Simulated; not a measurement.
# Cm2Cl6, r2SCAN: a self-consistent calculation at fixed positions

Program: an electronic-structure code (development build), plane waves with its own PAW datasets. The cell is disordered. It was generated, and needn't be a real material.

## Input

Lengths are in Å, energies in eV and positions fractional. Keys for the starting density, mixing and convergence are left out.

```yaml
crystal:
  lattice:
    - [4.722265, 0.316103, 0.378165]
    - [-1.418126, 6.774112, -0.245747]
    - [0.298204, -0.305684, 6.227049]
  atoms:
    - { symbol: Cm, position: [0.276169, 0.769322, 0.263803] }
    - { symbol: Cm, position: [0.172228, 0.248259, 0.137165] }
    - { symbol: Cl, position: [0.745224, 0.872597, 0.586851] }
    - { symbol: Cl, position: [0.283245, 0.087117, 0.651437] }
    - { symbol: Cl, position: [0.803406, 0.248205, 0.734387] }
    - { symbol: Cl, position: [0.763325, 0.539838, 0.036246] }
    - { symbol: Cl, position: [0.683851, 0.491205, 0.46053] }
    - { symbol: Cl, position: [0.203721, 0.633011, 0.737266] }
kpoints:
  mp_grid: { grid: [4, 3, 3], shift: [0.0, 0.5, 0.5] }
magnetization:
  spin_polarized: false
scf:
  occupations: { method: fermi_dirac, width: 0.0238 }
  lower_state_search: standard
hamiltonian:
  pseudopotentials: { kind: paw }
  xc: r2scan
basis:
  ecutwfc: 500
```

## Result

- Free energy: -38894.2178 eV per cell, -4861.7772 eV per atom (its zero depends on the PAW datasets)
- Energy extrapolated to zero smearing: -38894.2081 eV per cell
- Valence electrons: 78
- k-points at the start of the run: 19
- Spin: not polarised

Electrons near each atom are the smooth valence density's integral over a sphere (radii in Å: Cm 1.40, Cl 1.28). The spheres may overlap, only waves up to 11 Å⁻¹ are summed, and the values aren't ionic charges.

| Atom | Electrons |
|---|---|
| Cm 1 | 15.36 |
| Cm 2 | 15.37 |
| Cl 3 | 6.15 |
| Cl 4 | 6.19 |
| Cl 5 | 6.15 |
| Cl 6 | 6.22 |
| Cl 7 | 6.17 |
| Cl 8 | 6.18 |

Long-wave Fourier components of the smooth valence density, as its integral over the cell times exp(-iG·r), in electrons:

| h k l | d, Å | Re | Im |
|---|---|---|---|
| 0 1 0 | 6.835 | -4.73 | 0.81 |
| 0 0 1 | 6.175 | -1.37 | -8.86 |
| 0 1 -1 | 4.769 | -10.5 | -12.7 |
| 1 0 0 | 4.671 | 4.37 | -14.8 |
| 0 1 1 | 4.416 | -0.62 | -6.54 |
| 1 -1 0 | 4.117 | -2.79 | -0.56 |
| 1 0 1 | 3.944 | -9.74 | -6.85 |
| 1 -1 1 | 3.681 | 4.82 | 0.36 |
| 1 1 0 | 3.640 | 1.71 | -14.7 |
| 1 0 -1 | 3.539 | 21.2 | -6.42 |
| 0 2 0 | 3.418 | -16.6 | -2.86 |
| 1 -1 -1 | 3.216 | 3.00 | 4.22 |
| 1 1 1 | 3.201 | -15.7 | -5.12 |
| 0 2 -1 | 3.093 | -13.1 | -16.5 |

This state isn't known to be the ground state.
